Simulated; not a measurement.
# Nb2S8Ag2Rb4, r2SCAN: a self-consistent calculation at fixed positions

Program: an electronic-structure code (development build), plane waves with its own PAW datasets. The cell is a slab in vacuum. It was generated, and needn't be a real material.

## Input

Lengths are in Å, energies in eV and positions fractional. Keys for the starting density, mixing and convergence are left out.

```yaml
crystal:
  lattice:
    - [7.417659, 0.0, 0.0]
    - [2.38503, 5.537193, 0.0]
    - [0.0, 0.0, 21.844644]
  atoms:
    - { symbol: Nb, position: [0.253706, 0.226888, 0.136062] }
    - { symbol: Nb, position: [0.770339, 0.229541, 0.40846] }
    - { symbol: S, position: [0.048806, 0.552404, 0.198874] }
    - { symbol: S, position: [0.44667, 0.923324, 0.198881] }
    - { symbol: S, position: [0.486367, 0.356171, 0.073285] }
    - { symbol: S, position: [0.057857, 0.12952, 0.07793] }
    - { symbol: S, position: [0.969597, 0.899877, 0.346903] }
    - { symbol: S, position: [0.5457, 0.566381, 0.347795] }
    - { symbol: S, position: [0.558832, 0.103866, 0.469643] }
    - { symbol: S, position: [0.961811, 0.339323, 0.46738] }
    - { symbol: Ag, position: [0.247128, 0.743076, 0.141035] }
    - { symbol: Ag, position: [0.751039, 0.722909, 0.410309] }
    - { symbol: Rb, position: [0.751376, 0.23605, 0.213509] }
    - { symbol: Rb, position: [0.743892, 0.76087, 0.059771] }
    - { symbol: Rb, position: [0.273707, 0.207133, 0.336925] }
    - { symbol: Rb, position: [0.276527, 0.690608, 0.487058] }
kpoints:
  mp_grid: { grid: [3, 3, 1], shift: [0.0, 0.0, 0.0] }
magnetization:
  spin_polarized: false
scf:
  occupations: { method: fermi_dirac }
  lower_state_search: "off"
hamiltonian:
  pseudopotentials: { kind: paw }
  xc: r2scan
basis:
  ecutwfc: 500
```

## Result

- Free energy: -44711.3098 eV per cell, -2794.4569 eV per atom (its zero depends on the PAW datasets)
- Energy extrapolated to zero smearing: -44711.3098 eV per cell
- Valence electrons: 148
- k-points at the start of the run: 5
- Spin: not polarised

Electrons near each atom are the smooth valence density's integral over a sphere (radii in Å: Nb 1.40, S 1.32, Ag 1.40, Rb 1.40). The spheres may overlap, only waves up to 11 Å⁻¹ are summed, and the values aren't ionic charges.

| Atom | Electrons |
|---|---|
| Nb 1 | 11.51 |
| Nb 2 | 11.45 |
| S 3 | 5.33 |
| S 4 | 5.41 |
| S 5 | 5.22 |
| S 6 | 5.47 |
| S 7 | 5.31 |
| S 8 | 5.31 |
| S 9 | 5.33 |
| S 10 | 5.46 |
| Ag 11 | 18.09 |
| Ag 12 | 18.12 |
| Rb 13 | 7.45 |
| Rb 14 | 7.44 |
| Rb 15 | 7.45 |
| Rb 16 | 7.44 |

Long-wave Fourier components of the smooth valence density, as its integral over the cell times exp(-iG·r), in electrons:

| h k l | d, Å | Re | Im |
|---|---|---|---|
| 0 0 1 | 21.845 | -13.6 | -90.1 |
| 0 0 2 | 10.922 | 14.6 | -3.95 |
| 0 0 3 | 7.282 | -28.3 | -59.5 |
| 1 0 0 | 6.813 | -1.05 | 0.11 |
| 1 0 1 | 6.504 | -5.37 | -30.1 |
| 1 0 -1 | 6.504 | 4.72 | -30.1 |
| 1 0 2 | 5.780 | -44.2 | 15.4 |
| 1 0 -2 | 5.780 | 42.4 | 14.0 |
| 0 1 0 | 5.537 | 0.44 | 6.30 |
| 1 1 0 | 5.489 | 0.43 | -2.64 |
| 0 0 4 | 5.461 | -36.3 | 25.8 |
| 0 1 1 | 5.367 | 5.05 | -2.36 |
| 0 1 -1 | 5.367 | 0.86 | 0.73 |
| 1 1 1 | 5.324 | 0.79 | 0.15 |

This state isn't known to be the ground state.
